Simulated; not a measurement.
# Fe4H4O8, a composed functional: a self-consistent calculation at fixed positions

Program: an electronic-structure code (development build), plane waves with its own PAW datasets. The cell matches entry 9002158 of the Crystallography Open Database, at 0.991 times its volume per atom.

## Input

Lengths are in Å, energies in eV and positions fractional. Keys for the starting density, mixing and convergence are left out.

```yaml
crystal:
  lattice:
    - [9.8832163, 0.0, 0.0]
    - [0.0, 3.00362682, 0.0]
    - [0.0, 0.0, 4.5660551]
  atoms:
    - { symbol: Fe, position: [0.1459, 0.25, 0.9514] }
    - { symbol: Fe, position: [0.3541, 0.75, 0.4514] }
    - { symbol: Fe, position: [0.6459, 0.25, 0.5486] }
    - { symbol: Fe, position: [0.8541, 0.75, 0.0486] }
    - { symbol: H, position: [0.899, 0.25, 0.601] }
    - { symbol: H, position: [0.601, 0.75, 0.101] }
    - { symbol: H, position: [0.399, 0.25, 0.899] }
    - { symbol: H, position: [0.101, 0.75, 0.399] }
    - { symbol: O, position: [0.801, 0.25, 0.285] }
    - { symbol: O, position: [0.699, 0.75, 0.785] }
    - { symbol: O, position: [0.301, 0.25, 0.215] }
    - { symbol: O, position: [0.199, 0.75, 0.715] }
    - { symbol: O, position: [0.9483, 0.25, 0.804] }
    - { symbol: O, position: [0.5517, 0.75, 0.304] }
    - { symbol: O, position: [0.4483, 0.25, 0.696] }
    - { symbol: O, position: [0.0517, 0.75, 0.196] }
kpoints:
  mp_grid: { grid: [2, 6, 4], shift: [0.5, 0.0, 0.0] }
magnetization:
  spin_polarized: false
scf:
  occupations: { method: fermi_dirac }
  lower_state_search: "off"
hamiltonian:
  pseudopotentials: { kind: paw }
  xc:
    exchange: { pbe: { weight: 1.0, kappa: 0.99, mu: 0.1578 } }
    correlation: lyp
basis:
  ecutwfc: 420
```

## Result

- Free energy: -22404.9587 eV per cell, -1400.3099 eV per atom (its zero depends on the PAW datasets)
- Energy extrapolated to zero smearing: -22404.7261 eV per cell
- Valence electrons: 116
- k-points at the start of the run: 12
- Spin: not polarised

Electrons near each atom are the smooth valence density's integral over a sphere (radii in Å: Fe 1.40, H 0.66, O 0.95). The spheres may overlap, only waves up to 11 Å⁻¹ are summed, and the values aren't ionic charges.

| Atom | Electrons |
|---|---|
| Fe 1 | 16.22 |
| Fe 2 | 16.22 |
| Fe 3 | 16.22 |
| Fe 4 | 16.22 |
| H 5 | 0.87 |
| H 6 | 0.87 |
| H 7 | 0.87 |
| H 8 | 0.87 |
| O 9 | 5.65 |
| O 10 | 5.65 |
| O 11 | 5.65 |
| O 12 | 5.65 |
| O 13 | 5.77 |
| O 14 | 5.77 |
| O 15 | 5.77 |
| O 16 | 5.77 |

Long-wave Fourier components of the smooth valence density, as its integral over the cell times exp(-iG·r), in electrons:

| h k l | d, Å | Re | Im |
|---|---|---|---|
| 2 0 0 | 4.942 | -13.5 | 0.00 |
| 1 0 1 | 4.145 | 33.6 | 0.00 |
| 1 0 -1 | 4.145 | 33.6 | 0.00 |
| 2 0 1 | 3.354 | 12.8 | 0.00 |
| 2 0 -1 | 3.354 | -12.8 | 0.00 |
| 3 0 1 | 2.672 | -30.9 | 0.00 |
| 3 0 -1 | 2.672 | -30.9 | 0.00 |
| 2 1 0 | 2.567 | -19.1 | 0.00 |
| 2 -1 0 | 2.567 | 19.1 | 0.00 |
| 0 1 1 | 2.509 | 12.7 | 0.00 |
| 0 1 -1 | 2.509 | -12.7 | 0.00 |
| 4 0 0 | 2.471 | -27.6 | 0.00 |
| 1 1 1 | 2.432 | -32.3 | 0.00 |
| 1 1 -1 | 2.432 | -32.3 | 0.00 |

This state isn't known to be the ground state.
